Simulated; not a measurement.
# RuNaO2, r2SCAN with spin-orbit coupling: a self-consistent calculation at fixed positions

Program: an electronic-structure code (development build), plane waves with its own PAW datasets. The cell is strained, with displaced atoms. It was generated, and needn't be a real material.

## Input

Lengths are in Å, energies in eV and positions fractional. Keys for the starting density, mixing and convergence are left out.

```yaml
crystal:
  lattice:
    - [1.51275, 2.601489, -0.026015]
    - [-1.519534, 2.605406, -0.00909]
    - [-0.028565, -1.772544, 5.577381]
  atoms:
    - { symbol: Ru, position: [0.448831, 0.494399, 0.492123], spin: 2, spin_axis: [0.50267, 0.86444, -0.00864] }
    - { symbol: Na, position: [0.034649, 0.988186, 0.992505] }
    - { symbol: O, position: [0.23872, 0.239154, 0.706298] }
    - { symbol: O, position: [0.751843, 0.806372, 0.28589] }
kpoints:
  mp_grid: { grid: [7, 7, 3], shift: [0.5, 0.0, 0.0] }
magnetization:
  noncollinear: true
  spin_orbit: true
scf:
  occupations: { method: cold, width: 0.1744 }
hamiltonian:
  pseudopotentials: { kind: paw_fr }
  xc: r2scan
basis:
  ecutwfc: 500
```

## Result

- Free energy: -8509.5299 eV per cell, -2127.3825 eV per atom (its zero depends on the PAW datasets)
- Energy extrapolated to zero smearing: -8509.5321 eV per cell
- Valence electrons: 37
- k-points at the start of the run: 147
- Spin: spinor wavefunctions
- Total spin moment of the cell: about (0.5, 0.9, 0.0) μB

Electrons near each atom are the smooth valence density's integral over a sphere (radii in Å: Ru 1.40, Na 1.40, O 0.95). The spheres may overlap, only waves up to 11 Å⁻¹ are summed, and the values aren't ionic charges. The spin moments are the program's own, under a smooth weight round each atom that overlaps its neighbours', so an atom can show some of a neighbour's spin and they needn't add up to the total.

| Atom | Electrons | Spin moment (x, y, z), μB |
|---|---|---|
| Ru 1 | 15.41 | 0.38, 0.65, -0.01 |
| Na 2 | 8.49 | 0.00, 0.00, 0.00 |
| O 3 | 5.72 | 0.07, 0.12, 0.00 |
| O 4 | 5.74 | 0.08, 0.13, 0.00 |

Long-wave Fourier components of the smooth valence density, as the integral over the cell of the density times exp(-iG·r), in electrons:

| h k l | d, Å | Re | Im |
|---|---|---|---|
| 0 0 1 | 5.565 | -8.24 | -0.35 |
| 0 0 2 | 2.783 | 7.74 | 1.12 |
| 0 1 0 | 2.593 | -0.39 | -0.06 |
| 1 0 0 | 2.579 | -1.42 | -3.95 |
| 1 1 -1 | 2.577 | -1.77 | -3.66 |
| 1 0 -1 | 2.509 | 5.99 | 0.52 |
| 0 1 -1 | 2.501 | 6.45 | 1.37 |
| 1 1 0 | 2.476 | 5.96 | 2.74 |
| 0 1 1 | 2.224 | 18.6 | 0.54 |
| 1 1 -2 | 2.222 | 18.9 | -0.67 |
| 1 0 1 | 2.201 | 18.4 | 1.82 |
| 1 0 -2 | 2.076 | 1.89 | -3.13 |
| 0 1 -2 | 2.060 | 0.98 | -0.05 |
| 1 1 1 | 2.040 | 2.81 | -3.17 |

This state isn't known to be the ground state.
